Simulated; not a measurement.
# Cl6ZnPt, HSE06: a self-consistent calculation at fixed positions

Program: an electronic-structure code (development build), plane waves with its own PAW datasets. The cell is a known structure type with other elements put in, at an estimated volume. It was generated, and needn't be a real material.

## Input

Lengths are in Å, energies in eV and positions fractional. Keys for the starting density, mixing and convergence are left out.

```yaml
crystal:
  lattice:
    - [6.211505, 0.0, 0.0]
    - [-3.105752, 5.379323, 0.0]
    - [-3.105752, 1.793108, 5.915773]
  atoms:
    - { symbol: Cl, position: [0.248, 0.085, 0.787] }
    - { symbol: Cl, position: [0.915, 0.376, 0.787] }
    - { symbol: Cl, position: [0.624, 0.752, 0.787] }
    - { symbol: Cl, position: [0.752, 0.915, 0.213] }
    - { symbol: Cl, position: [0.085, 0.624, 0.213] }
    - { symbol: Cl, position: [0.376, 0.248, 0.213] }
    - { symbol: Zn, position: [0.5, 0.5, 0.5] }
    - { symbol: Pt, position: [0.0, 0.0, 0.0] }
kpoints:
  mp_grid: { grid: [2, 2, 2], shift: [0, 0, 0] }
magnetization:
  spin_polarized: false
scf:
  occupations: { method: fermi_dirac }
hamiltonian:
  pseudopotentials: { kind: paw }
  xc: hse06
basis:
  ecutwfc: 420
```

## Result

The hybrid ran on the mesh above. Its free energy and density were then corrected to a 4×4×3 mesh, by adding the change that a PBE run showed between the two meshes.

- Free energy: -22329.3673 eV per cell, -2791.1709 eV per atom (its zero depends on the PAW datasets)
- Valence electrons: 72
- k-points at the start of the run: 4
- Spin: not polarised

Electrons near each atom are the smooth valence density's integral over a sphere (radii in Å: Cl 1.28, Zn 1.40, Pt 1.40). The spheres may overlap, only waves up to 11 Å⁻¹ are summed, and the values aren't ionic charges.

| Atom | Electrons |
|---|---|
| Cl 1 | 6.23 |
| Cl 2 | 6.23 |
| Cl 3 | 6.23 |
| Cl 4 | 6.23 |
| Cl 5 | 6.23 |
| Cl 6 | 6.23 |
| Zn 7 | 10.62 |
| Pt 8 | 17.17 |

Long-wave Fourier components of the smooth valence density, as its integral over the cell times exp(-iG·r), in electrons:

| h k l | d, Å | Re | Im |
|---|---|---|---|
| 0 0 1 | 5.916 | 13.0 | 0.00 |
| 1 0 0 | 5.148 | 6.34 | 0.00 |
| 1 -1 -1 | 5.148 | 6.34 | 0.00 |
| 0 1 0 | 5.148 | 6.34 | 0.00 |
| 0 1 1 | 4.600 | 26.3 | 0.00 |
| 1 0 -1 | 4.600 | 26.3 | 0.00 |
| 1 -1 0 | 4.600 | 26.3 | 0.00 |
| 1 0 1 | 3.423 | 19.1 | 0.00 |
| 0 1 -1 | 3.423 | 19.1 | 0.00 |
| 1 -1 -2 | 3.423 | 19.1 | 0.00 |
| 1 1 0 | 3.106 | 8.86 | 0.00 |
| 2 -1 -1 | 3.106 | 8.86 | 0.00 |
| 1 -2 -1 | 3.106 | 8.86 | 0.00 |
| 0 1 2 | 2.963 | 1.86 | 0.00 |

This state isn't known to be the ground state.
